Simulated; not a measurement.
# COClH2, r2SCAN: a self-consistent calculation at fixed positions

Program: an electronic-structure code (development build), plane waves with its own PAW datasets. The system is an isolated atom, molecule or cluster in a periodic box.

## Input

Lengths are in Å, energies in eV and positions fractional. Keys for the starting density, mixing and convergence are left out.

```yaml
crystal:
  lattice:
    - [10.68271, 0.0, 0.0]
    - [0.0, 11.13887, 0.0]
    - [0.0, 0.0, 10.842983]
  atoms:
    - { symbol: C, position: [0.482122601, 0.522884142, 0.51135665] }
    - { symbol: O, position: [0.428469219, 0.611144122, 0.445455582], spin: 1.0 }
    - { symbol: Cl, position: [0.515365214, 0.388855878, 0.413204355] }
    - { symbol: H, position: [0.425544541, 0.500015171, 0.586795645] }
    - { symbol: H, position: [0.574455459, 0.551449323, 0.543550001] }
kpoints:
  mp_grid: { grid: [1, 1, 1], shift: [0.0, 0.0, 0.0] }
magnetization:
  spin_polarized: true
scf:
  occupations: { method: gaussian, width: 0.1628 }
hamiltonian:
  pseudopotentials: { kind: paw }
  xc: r2scan
basis:
  ecutwfc: 500
```

## Result

- Free energy: -1933.5534 eV per cell, -386.7107 eV per atom (its zero depends on the PAW datasets)
- Energy extrapolated to zero smearing: -1933.5534 eV per cell
- Valence electrons: 19
- k-points at the start of the run: 1
- Spin: collinear
- Total spin moment of the cell: about 1.0 μB

Electrons near each atom are the smooth valence density's integral over a sphere (radii in Å: C 1.06, O 0.95, Cl 1.28, H 0.66). The spheres may overlap, only waves up to 11 Å⁻¹ are summed, and the values aren't ionic charges. The spin moments are the program's own, from other spheres that don't overlap.

| Atom | Electrons | Spin moment, μB |
|---|---|---|
| C 1 | 4.80 | 0.00 |
| O 2 | 5.63 | 0.52 |
| Cl 3 | 6.28 | 0.00 |
| H 4 | 0.91 | 0.04 |
| H 5 | 0.85 | 0.05 |

Long-wave Fourier components of the smooth valence density, as its integral over the cell times exp(-iG·r), in electrons:

| h k l | d, Å | Re | Im |
|---|---|---|---|
| 0 1 0 | 11.139 | -15.1 | 0.27 |
| 0 0 1 | 10.843 | -16.7 | -4.59 |
| 1 0 0 | 10.683 | -17.4 | -2.37 |
| 0 1 1 | 7.770 | 12.4 | 2.45 |
| 0 1 -1 | 7.770 | 14.3 | -3.90 |
| 1 1 0 | 7.710 | 15.8 | 1.85 |
| 1 -1 0 | 7.710 | 11.9 | 1.86 |
| 1 0 1 | 7.610 | 14.8 | 6.41 |
| 1 0 -1 | 7.610 | 15.7 | -2.00 |
| 1 1 1 | 6.284 | -12.7 | -4.93 |
| 1 1 -1 | 6.284 | -15.3 | 2.39 |
| 1 -1 1 | 6.284 | -11.1 | -4.35 |
| 1 -1 -1 | 6.284 | -9.74 | -0.01 |
| 0 2 0 | 5.569 | 6.48 | -1.09 |

This state isn't known to be the ground state.
